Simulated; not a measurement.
# Mg2Al2, a composed functional: a self-consistent calculation at fixed positions

Program: an electronic-structure code (development build), plane waves with its own PAW datasets. The cell is a known structure type with other elements put in, then strained and with its atoms displaced. It was generated, and needn't be a real material.

## Input

Lengths are in Å, energies in eV and positions fractional. Keys for the starting density, mixing and convergence are left out.

```yaml
crystal:
  lattice:
    - [4.178063, -0.029396, 0.023437]
    - [-0.029396, 4.027289, 0.035851]
    - [0.022475, 0.034379, 3.929051]
  atoms:
    - { symbol: Mg, position: [0.994398, 0.504968, 0.493468] }
    - { symbol: Mg, position: [0.528832, 0.023126, 0.501642] }
    - { symbol: Al, position: [0.986454, 0.036111, 0.959562] }
    - { symbol: Al, position: [0.510296, 0.512509, 0.995811] }
kpoints:
  mp_grid: { grid: [4, 5, 5], shift: [0.5, 0.5, 0.0] }
magnetization:
  spin_polarized: false
scf:
  occupations: { method: fermi_dirac }
  lower_state_search: "off"
hamiltonian:
  pseudopotentials: { kind: paw }
  xc:
    exchange: { pbe: { weight: 1.0, kappa: 0.45, mu: 0.1449 } }
    correlation: lyp
basis:
  ecutwfc: 420
```

## Result

- Free energy: -4873.3457 eV per cell, -1218.3364 eV per atom (its zero depends on the PAW datasets)
- Energy extrapolated to zero smearing: -4873.3218 eV per cell
- Valence electrons: 26
- k-points at the start of the run: 50
- Spin: not polarised

Electrons near each atom are the smooth valence density's integral over a sphere (radii in Å: Mg 1.40, Al 1.40). The spheres may overlap, only waves up to 11 Å⁻¹ are summed, and the values aren't ionic charges.

| Atom | Electrons |
|---|---|
| Mg 1 | 9.24 |
| Mg 2 | 9.24 |
| Al 3 | 2.21 |
| Al 4 | 2.18 |

Long-wave Fourier components of the smooth valence density, as its integral over the cell times exp(-iG·r), in electrons:

| h k l | d, Å | Re | Im |
|---|---|---|---|
| 1 0 0 | 4.178 | 0.13 | 1.99 |
| 0 1 0 | 4.027 | -0.11 | -1.13 |
| 0 0 1 | 3.928 | -13.6 | 0.11 |
| 1 -1 0 | 2.920 | -13.1 | -0.04 |
| 1 0 1 | 2.878 | -0.14 | -1.68 |
| 1 1 0 | 2.878 | -12.7 | 2.08 |
| 1 0 -1 | 2.845 | -0.10 | -1.18 |
| 0 1 1 | 2.837 | 0.09 | 1.19 |
| 0 1 -1 | 2.787 | -0.01 | 0.28 |
| 1 -1 -1 | 2.349 | 12.7 | 0.00 |
| 1 1 1 | 2.345 | 12.3 | -1.79 |
| 1 -1 1 | 2.338 | 12.5 | 0.40 |
| 1 1 -1 | 2.299 | 12.1 | -2.17 |
| 2 0 0 | 2.089 | 11.1 | -1.67 |

This state isn't known to be the ground state.
